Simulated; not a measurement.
# Sb2Au2Na4, PBE: a self-consistent calculation at fixed positions

Program: an electronic-structure code (development build), plane waves with its own PAW datasets. The cell is disordered. It was generated, and needn't be a real material.

## Input

Lengths are in Å, energies in eV and positions fractional. Keys for the starting density, mixing and convergence are left out.

```yaml
crystal:
  lattice:
    - [6.810822, 0.088851, -1.189344]
    - [-0.84507, 4.73948, -0.382223]
    - [-0.534241, 0.649389, 6.409112]
  atoms:
    - { symbol: Sb, position: [0.152261, 0.07134, 0.03095] }
    - { symbol: Sb, position: [0.468725, 0.511882, 0.015698] }
    - { symbol: Au, position: [0.624837, 0.02026, 0.845859] }
    - { symbol: Au, position: [0.951197, 0.567999, 0.154614] }
    - { symbol: Na, position: [0.538078, 0.516333, 0.57615] }
    - { symbol: Na, position: [0.214444, 0.979286, 0.500346] }
    - { symbol: Na, position: [0.995168, 0.430039, 0.660713] }
    - { symbol: Na, position: [0.617952, 0.043472, 0.298465] }
kpoints:
  mp_grid: { grid: [3, 4, 3], shift: [0.0, 0.5, 0.5] }
magnetization:
  spin_polarized: false
scf:
  occupations: { method: fermi_dirac }
  lower_state_search: "off"
hamiltonian:
  pseudopotentials: { kind: paw }
  xc: pbe
basis:
  ecutwfc: 420
```

## Result

- Free energy: -45213.8283 eV per cell, -5651.7285 eV per atom (its zero depends on the PAW datasets)
- Energy extrapolated to zero smearing: -45213.7729 eV per cell
- Valence electrons: 104
- k-points at the start of the run: 18
- Spin: not polarised

Electrons near each atom are the smooth valence density's integral over a sphere (radii in Å: Sb 1.40, Au 1.40, Na 1.40). The spheres may overlap, only waves up to 11 Å⁻¹ are summed, and the values aren't ionic charges.

| Atom | Electrons |
|---|---|
| Sb 1 | 13.04 |
| Sb 2 | 13.07 |
| Au 3 | 17.76 |
| Au 4 | 17.71 |
| Na 5 | 8.33 |
| Na 6 | 8.30 |
| Na 7 | 8.27 |
| Na 8 | 8.33 |

Long-wave Fourier components of the smooth valence density, as the integral over the cell of the density times exp(-iG·r), in electrons:

| h k l | d, Å | Re | Im |
|---|---|---|---|
| 1 0 0 | 6.626 | -5.18 | 3.65 |
| 0 0 1 | 6.258 | 22.8 | -0.95 |
| 1 0 -1 | 5.246 | 3.33 | 14.9 |
| 0 1 0 | 4.777 | 0.60 | -3.34 |
| 1 -1 0 | 4.166 | -7.57 | -5.39 |
| 1 0 1 | 4.072 | -3.10 | -10.7 |
| 0 1 -1 | 3.801 | -5.76 | -6.60 |
| 0 1 1 | 3.793 | 5.97 | 4.88 |
| 1 -1 -1 | 3.745 | 19.7 | 2.38 |
| 1 1 0 | 3.638 | -10.9 | -2.73 |
| 1 1 -1 | 3.352 | -4.83 | 2.80 |
| 2 0 0 | 3.313 | 23.5 | -23.4 |
| 2 0 -1 | 3.285 | -1.25 | 0.12 |
| 1 -1 1 | 3.245 | -8.03 | 3.57 |

This state isn't known to be the ground state.
